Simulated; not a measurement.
# IO6, r2SCAN: a self-consistent calculation at fixed positions

Program: an electronic-structure code (development build), plane waves with its own PAW datasets. The system is an isolated atom, molecule or cluster in a periodic box.

## Input

Lengths are in Å, energies in eV and positions fractional. Keys for the starting density, mixing and convergence are left out.

```yaml
crystal:
  lattice:
    - [13.974238, 0.0, 0.0]
    - [0.0, 13.716262, 0.0]
    - [0.0, 0.0, 13.212824]
  atoms:
    - { symbol: I, position: [0.527211301, 0.472197108, 0.523813258], spin: 0.1429 }
    - { symbol: O, position: [0.646182096, 0.486948513, 0.456958266], spin: 0.1429 }
    - { symbol: O, position: [0.49967595, 0.356751725, 0.456648552], spin: 0.1429 }
    - { symbol: O, position: [0.577857403, 0.419237551, 0.633275545], spin: 0.1429 }
    - { symbol: O, position: [0.560718891, 0.643248275, 0.609215594], spin: 0.1429 }
    - { symbol: O, position: [0.353817904, 0.468677758, 0.606866808], spin: 0.1429 }
    - { symbol: O, position: [0.446294466, 0.571887008, 0.366724455], spin: 0.1429 }
kpoints:
  mp_grid: { grid: [1, 1, 1], shift: [0.0, 0.0, 0.0] }
magnetization:
  spin_polarized: true
scf:
  occupations: { method: fermi_dirac }
hamiltonian:
  pseudopotentials: { kind: paw }
  xc: r2scan
basis:
  ecutwfc: 500
```

## Result

- Free energy: -10913.7488 eV per cell, -1559.1070 eV per atom (its zero depends on the PAW datasets)
- Energy extrapolated to zero smearing: -10913.7372 eV per cell
- Valence electrons: 53
- k-points at the start of the run: 1
- Spin: collinear
- Total spin moment of the cell: about 7.0 μB

Electrons near each atom are the smooth valence density's integral over a sphere (radii in Å: I 1.40, O 0.95). The spheres may overlap, only waves up to 11 Å⁻¹ are summed, and the values aren't ionic charges. The spin moments are the program's own, from other spheres that don't overlap.

| Atom | Electrons | Spin moment, μB |
|---|---|---|
| I 1 | 15.89 | 0.00 |
| O 2 | 5.46 | 0.65 |
| O 3 | 5.54 | 0.40 |
| O 4 | 5.67 | 0.19 |
| O 5 | 5.09 | 1.73 |
| O 6 | 5.05 | 1.82 |
| O 7 | 5.07 | 1.81 |

Long-wave Fourier components of the smooth valence density, as its integral over the cell times exp(-iG·r), in electrons:

| h k l | d, Å | Re | Im |
|---|---|---|---|
| 1 0 0 | 13.974 | -45.5 | 6.01 |
| 0 1 0 | 13.716 | -45.5 | -5.00 |
| 0 0 1 | 13.213 | -44.5 | 6.67 |
| 1 1 0 | 9.789 | 39.1 | -0.59 |
| 1 -1 0 | 9.789 | 38.2 | -9.27 |
| 1 0 1 | 9.601 | 37.1 | -11.0 |
| 1 0 -1 | 9.601 | 39.5 | -0.69 |
| 0 1 1 | 9.516 | 39.3 | -0.22 |
| 0 1 -1 | 9.516 | 37.6 | 10.8 |
| 1 1 1 | 7.865 | -33.2 | 3.30 |
| 1 1 -1 | 7.865 | -32.9 | -2.74 |
| 1 -1 1 | 7.865 | -31.7 | 15.2 |
| 1 -1 -1 | 7.865 | -33.2 | 4.32 |
| 2 0 0 | 6.987 | 28.3 | -10.3 |

This state isn't known to be the ground state.
